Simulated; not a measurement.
# SrFeO2, r2SCAN: a self-consistent calculation at fixed positions

Program: an electronic-structure code (development build), plane waves with its own PAW datasets. The cell is a known structure type with other elements put in, then strained and with its atoms displaced. It was generated, and needn't be a real material.

## Input

Lengths are in Å, energies in eV and positions fractional. Keys for the starting density, mixing and convergence are left out.

```yaml
crystal:
  lattice:
    - [4.081833, -0.001241, -0.012381]
    - [-0.001241, 4.0498, 0.002712]
    - [-0.010674, 0.002338, 3.500845]
  atoms:
    - { symbol: Sr, position: [0.492796, 0.478596, 0.485158] }
    - { symbol: Fe, position: [0.984753, 0.014561, 0.037559] }
    - { symbol: O, position: [0.495851, 0.997009, 0.984733] }
    - { symbol: O, position: [0.014616, 0.521614, 0.965572] }
kpoints:
  mp_grid: { grid: [5, 5, 5], shift: [0.0, 0.5, 0.5] }
magnetization:
  spin_polarized: true
scf:
  occupations: { method: cold, width: 0.0378 }
hamiltonian:
  pseudopotentials: { kind: paw }
  xc: r2scan
basis:
  ecutwfc: 500
```

## Result

- Free energy: -9181.4215 eV per cell, -2295.3554 eV per atom (its zero depends on the PAW datasets)
- Energy extrapolated to zero smearing: -9181.4212 eV per cell
- Valence electrons: 38
- k-points at the start of the run: 63
- Spin: collinear
- Total spin moment of the cell: about 3.9 μB

Electrons near each atom are the smooth valence density's integral over a sphere (radii in Å: Sr 1.40, Fe 1.40, O 0.95). The spheres may overlap, only waves up to 11 Å⁻¹ are summed, and the values aren't ionic charges. The spin moments are the program's own, from other spheres that don't overlap.

| Atom | Electrons | Spin moment, μB |
|---|---|---|
| Sr 1 | 8.08 | -0.01 |
| Fe 2 | 15.47 | 3.35 |
| O 3 | 5.69 | 0.16 |
| O 4 | 5.69 | 0.17 |

Long-wave Fourier components of the smooth valence density, as the integral over the cell of the density times exp(-iG·r), in electrons:

| h k l | d, Å | Re | Im |
|---|---|---|---|
| 1 0 0 | 4.082 | 6.59 | 0.34 |
| 0 1 0 | 4.050 | 6.71 | -1.21 |
| 0 0 1 | 3.501 | 16.1 | -1.79 |
| 1 -1 0 | 2.876 | 6.41 | 1.45 |
| 1 1 0 | 2.874 | 6.66 | 1.65 |
| 1 0 -1 | 2.665 | 13.7 | 2.25 |
| 0 1 1 | 2.650 | 13.7 | -2.33 |
| 1 0 1 | 2.649 | 14.2 | -0.90 |
| 0 1 -1 | 2.647 | 14.5 | 2.78 |
| 1 -1 -1 | 2.228 | -1.39 | 5.24 |
| 1 1 -1 | 2.225 | -0.59 | 3.62 |
| 1 1 1 | 2.218 | -0.76 | -3.35 |
| 1 -1 1 | 2.216 | -0.52 | -1.70 |
| 2 0 0 | 2.041 | 17.1 | 1.47 |

This state isn't known to be the ground state.
